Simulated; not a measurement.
# Sb2Be2Na2, r2SCAN: a self-consistent calculation at fixed positions

Program: an electronic-structure code (development build), plane waves with its own PAW datasets. The cell matches entry 7221254 of the Crystallography Open Database, at 1.013 times its volume per atom.

## Input

Lengths are in Å, energies in eV and positions fractional. Keys for the starting density, mixing and convergence are left out.

```yaml
crystal:
  lattice:
    - [4.162411, 0.0, 0.0]
    - [-2.081206, 3.604755, 0.0]
    - [0.0, 0.0, 9.361407]
  atoms:
    - { symbol: Sb, position: [0.3333, 0.6667, 0.25] }
    - { symbol: Sb, position: [0.6666, 0.3333, 0.75] }
    - { symbol: Be, position: [0.3333, 0.6667, 0.75] }
    - { symbol: Be, position: [0.6666, 0.3333, 0.25] }
    - { symbol: Na, position: [0.0, 0.0, 0.0] }
    - { symbol: Na, position: [0.0, 0.0, 0.5] }
kpoints:
  mp_grid: { grid: [5, 5, 2], shift: [0.0, 0.0, 0.0] }
magnetization:
  spin_polarized: false
scf:
  occupations: { method: fermi_dirac }
  lower_state_search: "off"
hamiltonian:
  pseudopotentials: { kind: paw }
  xc: r2scan
basis:
  ecutwfc: 500
```

## Result

- Free energy: -16163.9189 eV per cell, -2693.9865 eV per atom (its zero depends on the PAW datasets)
- Energy extrapolated to zero smearing: -16163.9187 eV per cell
- Valence electrons: 52
- k-points at the start of the run: 18
- Spin: not polarised

Electrons near each atom are the smooth valence density's integral over a sphere (radii in Å: Sb 1.40, Be 1.31, Na 1.40). The spheres may overlap, only waves up to 11 Å⁻¹ are summed, and the values aren't ionic charges.

| Atom | Electrons |
|---|---|
| Sb 1 | 13.33 |
| Sb 2 | 13.33 |
| Be 3 | 1.81 |
| Be 4 | 1.81 |
| Na 5 | 8.20 |
| Na 6 | 8.20 |

Long-wave Fourier components of the smooth valence density, as its integral over the cell times exp(-iG·r), in electrons:

| h k l | d, Å | Re | Im |
|---|---|---|---|
| 0 0 2 | 4.681 | -10.8 | 0.00 |
| 0 1 0 | 3.605 | 3.12 | 0.00 |
| 1 -1 0 | 3.605 | 3.11 | 0.00 |
| 1 0 0 | 3.605 | 3.11 | 0.00 |
| 0 1 1 | 3.364 | 15.8 | 0.00 |
| 0 1 -1 | 3.364 | -15.8 | 0.00 |
| 1 0 1 | 3.364 | -15.7 | 0.00 |
| 1 0 -1 | 3.364 | 15.7 | 0.00 |
| 1 -1 1 | 3.364 | 15.7 | 0.00 |
| 1 -1 -1 | 3.364 | -15.7 | 0.00 |
| 0 1 2 | 2.856 | 22.0 | 0.00 |
| 0 1 -2 | 2.856 | 22.0 | 0.00 |
| 1 0 2 | 2.856 | 22.0 | 0.00 |
| 1 0 -2 | 2.856 | 22.0 | 0.00 |

This state isn't known to be the ground state.
